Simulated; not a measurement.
# Cu2Ti4Se8S, PBE: a self-consistent calculation at fixed positions

Program: an electronic-structure code (development build), plane waves with its own PAW datasets. The cell is a crystal's, with a point defect. It was generated, and needn't be a real material.

## Input

Lengths are in Å, energies in eV and positions fractional. Keys for the starting density, mixing and convergence are left out.

```yaml
crystal:
  lattice:
    - [-0.090696, 5.293611, 5.433653]
    - [5.657045, -0.242266, 5.585223]
    - [5.523736, 5.311873, -0.108958]
  atoms:
    - { symbol: Cu, position: [0.103746, 0.11313, 0.096927] }
    - { symbol: Cu, position: [0.818057, 0.871228, 0.897654] }
    - { symbol: Ti, position: [0.500858, 0.497706, 0.490794] }
    - { symbol: Ti, position: [0.009168, 0.527767, 0.515619] }
    - { symbol: Ti, position: [0.512453, 0.535954, 0.981084] }
    - { symbol: Ti, position: [0.512489, 0.98742, 0.517719] }
    - { symbol: Se, position: [0.281773, 0.269157, 0.282862] }
    - { symbol: Se, position: [0.274541, 0.732882, 0.782657] }
    - { symbol: Se, position: [0.276439, 0.268556, 0.752916] }
    - { symbol: Se, position: [0.762899, 0.280079, 0.761507] }
    - { symbol: Se, position: [0.727275, 0.237592, 0.268093] }
    - { symbol: Se, position: [0.785606, 0.709606, 0.728331] }
    - { symbol: Se, position: [0.211674, 0.708357, 0.268004] }
    - { symbol: Se, position: [0.779956, 0.737888, 0.213556] }
    - { symbol: S, position: [0.898305, 0.028768, 0.083683] }
kpoints:
  mp_grid: { grid: [3, 3, 3], shift: [0.5, 0.5, 0.5] }
magnetization:
  spin_polarized: false
scf:
  occupations: { method: fermi_dirac }
  lower_state_search: "off"
hamiltonian:
  pseudopotentials: { kind: paw }
  xc: pbe
basis:
  ecutwfc: 420
```

## Result

- Free energy: -67908.3597 eV per cell, -4527.2240 eV per atom (its zero depends on the PAW datasets)
- Energy extrapolated to zero smearing: -67908.1257 eV per cell
- Valence electrons: 220
- k-points at the start of the run: 14
- Spin: not polarised

Electrons near each atom are the smooth valence density's integral over a sphere (radii in Å: Cu 1.40, Ti 1.40, Se 1.40, S 1.32). The spheres may overlap, only waves up to 11 Å⁻¹ are summed, and the values aren't ionic charges.

| Atom | Electrons |
|---|---|
| Cu 1 | 18.82 |
| Cu 2 | 18.74 |
| Ti 3 | 10.55 |
| Ti 4 | 11.20 |
| Ti 5 | 10.85 |
| Ti 6 | 10.62 |
| Se 7 | 14.97 |
| Se 8 | 15.04 |
| Se 9 | 15.09 |
| Se 10 | 14.98 |
| Se 11 | 15.23 |
| Se 12 | 15.34 |
| Se 13 | 15.26 |
| Se 14 | 15.30 |
| S 15 | 5.64 |

Long-wave Fourier components of the smooth valence density, as its integral over the cell times exp(-iG·r), in electrons:

| h k l | d, Å | Re | Im |
|---|---|---|---|
| 0 1 0 | 6.601 | -5.21 | 4.54 |
| 0 0 1 | 6.393 | 11.5 | 1.25 |
| 1 0 0 | 6.361 | 5.65 | 9.52 |
| 1 1 1 | 6.221 | 22.0 | -15.7 |
| 0 1 1 | 5.632 | 10.1 | -1.36 |
| 1 1 0 | 5.559 | -0.21 | 15.6 |
| 1 0 1 | 5.416 | 6.26 | 1.35 |
| 1 -1 0 | 3.985 | 32.5 | 0.93 |
| 0 1 -1 | 3.974 | 36.2 | 11.5 |
| 1 2 1 | 3.969 | -30.8 | -3.10 |
| 1 0 -1 | 3.944 | 31.6 | 14.6 |
| 1 1 2 | 3.828 | -27.8 | -3.06 |
| 2 1 1 | 3.791 | -23.8 | -20.5 |
| 0 2 1 | 3.440 | -35.5 | -3.68 |

This state isn't known to be the ground state.
